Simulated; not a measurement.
# Ba2LaNbO6, PBEsol: a self-consistent calculation at fixed positions

Program: an electronic-structure code (development build), plane waves with its own PAW datasets. The cell is disordered. It was generated, and needn't be a real material.

## Input

Lengths are in Å, energies in eV and positions fractional. Keys for the starting density, mixing and convergence are left out.

```yaml
crystal:
  lattice:
    - [6.230656, -0.053369, 0.385659]
    - [0.74042, 5.083217, 0.158019]
    - [0.070433, -1.334585, 5.523831]
  atoms:
    - { symbol: Ba, position: [0.108235, 0.507245, 0.566949] }
    - { symbol: Ba, position: [0.766795, 0.539611, 0.108762] }
    - { symbol: La, position: [0.181219, 0.928737, 0.103551] }
    - { symbol: Nb, position: [0.559872, 0.729427, 0.662662] }
    - { symbol: O, position: [0.181663, 0.380074, 0.977402] }
    - { symbol: O, position: [0.307795, 0.016128, 0.526641] }
    - { symbol: O, position: [0.523539, 0.083887, 0.330508] }
    - { symbol: O, position: [0.752604, 0.216503, 0.544385] }
    - { symbol: O, position: [0.661556, 0.059238, 0.968182] }
    - { symbol: O, position: [0.363161, 0.472628, 0.173106] }
kpoints:
  mp_grid: { grid: [3, 4, 3], shift: [0.5, 0.5, 0.5] }
magnetization:
  spin_polarized: false
scf:
  occupations: { method: fermi_dirac }
  lower_state_search: "off"
hamiltonian:
  pseudopotentials: { kind: paw }
  xc: pbesol
basis:
  ecutwfc: 420
```

## Result

- Free energy: -25738.9564 eV per cell, -2573.8956 eV per atom (its zero depends on the PAW datasets)
- Energy extrapolated to zero smearing: -25738.8273 eV per cell
- Valence electrons: 80
- k-points at the start of the run: 18
- Spin: not polarised

Electrons near each atom are the smooth valence density's integral over a sphere (radii in Å: Ba 1.40, La 1.40, Nb 1.40, O 0.95). The spheres may overlap, only waves up to 11 Å⁻¹ are summed, and the values aren't ionic charges.

| Atom | Electrons |
|---|---|
| Ba 1 | 7.48 |
| Ba 2 | 7.48 |
| La 3 | 8.19 |
| Nb 4 | 11.04 |
| O 5 | 5.52 |
| O 6 | 5.48 |
| O 7 | 5.31 |
| O 8 | 5.34 |
| O 9 | 5.39 |
| O 10 | 5.48 |

Long-wave Fourier components of the smooth valence density, as its integral over the cell times exp(-iG·r), in electrons:

| h k l | d, Å | Re | Im |
|---|---|---|---|
| 1 0 0 | 6.149 | -12.0 | -4.11 |
| 0 0 1 | 5.537 | -0.16 | -2.68 |
| 0 1 0 | 4.973 | -0.50 | -0.48 |
| 1 0 1 | 4.348 | -0.08 | -1.94 |
| 1 1 0 | 4.200 | -7.68 | -3.17 |
| 0 1 -1 | 4.168 | 2.11 | 0.24 |
| 1 0 -1 | 3.915 | 9.53 | -1.56 |
| 1 -1 0 | 3.602 | -8.57 | 5.42 |
| 1 1 -1 | 3.536 | -5.07 | 8.94 |
| 1 -1 1 | 3.371 | -3.13 | 0.17 |
| 0 1 1 | 3.361 | -9.24 | -1.27 |
| 1 1 1 | 3.184 | 6.75 | 3.40 |
| 2 0 0 | 3.075 | -9.93 | -11.6 |
| 2 1 0 | 2.819 | 2.05 | 4.62 |

This state isn't known to be the ground state.
